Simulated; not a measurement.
# H2Ru2Zr2, r2SCAN: a self-consistent calculation at fixed positions

Program: an electronic-structure code (development build), plane waves with its own PAW datasets. The cell is a known structure type with other elements put in, at an estimated volume. It was generated, and needn't be a real material.

## Input

Lengths are in Å, energies in eV and positions fractional. Keys for the starting density, mixing and convergence are left out.

```yaml
crystal:
  lattice:
    - [3.450144, 0.0, 0.0]
    - [1.725072, -5.283834, 0.0]
    - [0.0, 0.0, -4.163331]
  atoms:
    - { symbol: H, position: [0.2152, 0.5696, 0.75] }
    - { symbol: H, position: [0.7848, 0.4304, 0.25] }
    - { symbol: Ru, position: [0.571, 0.858, 0.75] }
    - { symbol: Ru, position: [0.429, 0.142, 0.25] }
    - { symbol: Zr, position: [0.86, 0.28, 0.75] }
    - { symbol: Zr, position: [0.14, 0.72, 0.25] }
kpoints:
  mp_grid: { grid: [6, 4, 4], shift: [0.5, 0.0, 0.0] }
magnetization:
  spin_polarized: false
scf:
  occupations: { method: fermi_dirac }
  lower_state_search: "off"
hamiltonian:
  pseudopotentials: { kind: paw }
  xc: r2scan
basis:
  ecutwfc: 500
```

## Result

- Free energy: -20204.8066 eV per cell, -3367.4678 eV per atom (its zero depends on the PAW datasets)
- Energy extrapolated to zero smearing: -20204.7210 eV per cell
- Valence electrons: 58
- k-points at the start of the run: 36
- Spin: not polarised

Electrons near each atom are the smooth valence density's integral over a sphere (radii in Å: H 0.66, Ru 1.40, Zr 1.40). The spheres may overlap, only waves up to 11 Å⁻¹ are summed, and the values aren't ionic charges.

| Atom | Electrons |
|---|---|
| H 1 | 0.64 |
| H 2 | 0.64 |
| Ru 3 | 15.42 |
| Ru 4 | 15.42 |
| Zr 5 | 10.13 |
| Zr 6 | 10.13 |

Long-wave Fourier components of the smooth valence density, as its integral over the cell times exp(-iG·r), in electrons:

| h k l | d, Å | Re | Im |
|---|---|---|---|
| 0 1 0 | 5.284 | 11.9 | 0.00 |
| 1 0 0 | 3.280 | -10.3 | 0.00 |
| 1 1 0 | 3.280 | -10.3 | 0.00 |
| 0 1 1 | 3.270 | -4.05 | 0.00 |
| 0 1 -1 | 3.270 | 4.05 | 0.00 |
| 0 2 0 | 2.642 | -12.2 | 0.00 |
| 1 0 1 | 2.576 | -13.4 | 0.00 |
| 1 0 -1 | 2.576 | 13.4 | 0.00 |
| 1 1 1 | 2.576 | 13.4 | 0.00 |
| 1 1 -1 | 2.576 | -13.4 | 0.00 |
| 1 2 0 | 2.465 | -12.2 | 0.00 |
| 1 -1 0 | 2.465 | -12.2 | 0.00 |
| 0 2 1 | 2.231 | -15.4 | 0.00 |
| 0 2 -1 | 2.231 | 15.4 | 0.00 |

This state isn't known to be the ground state.
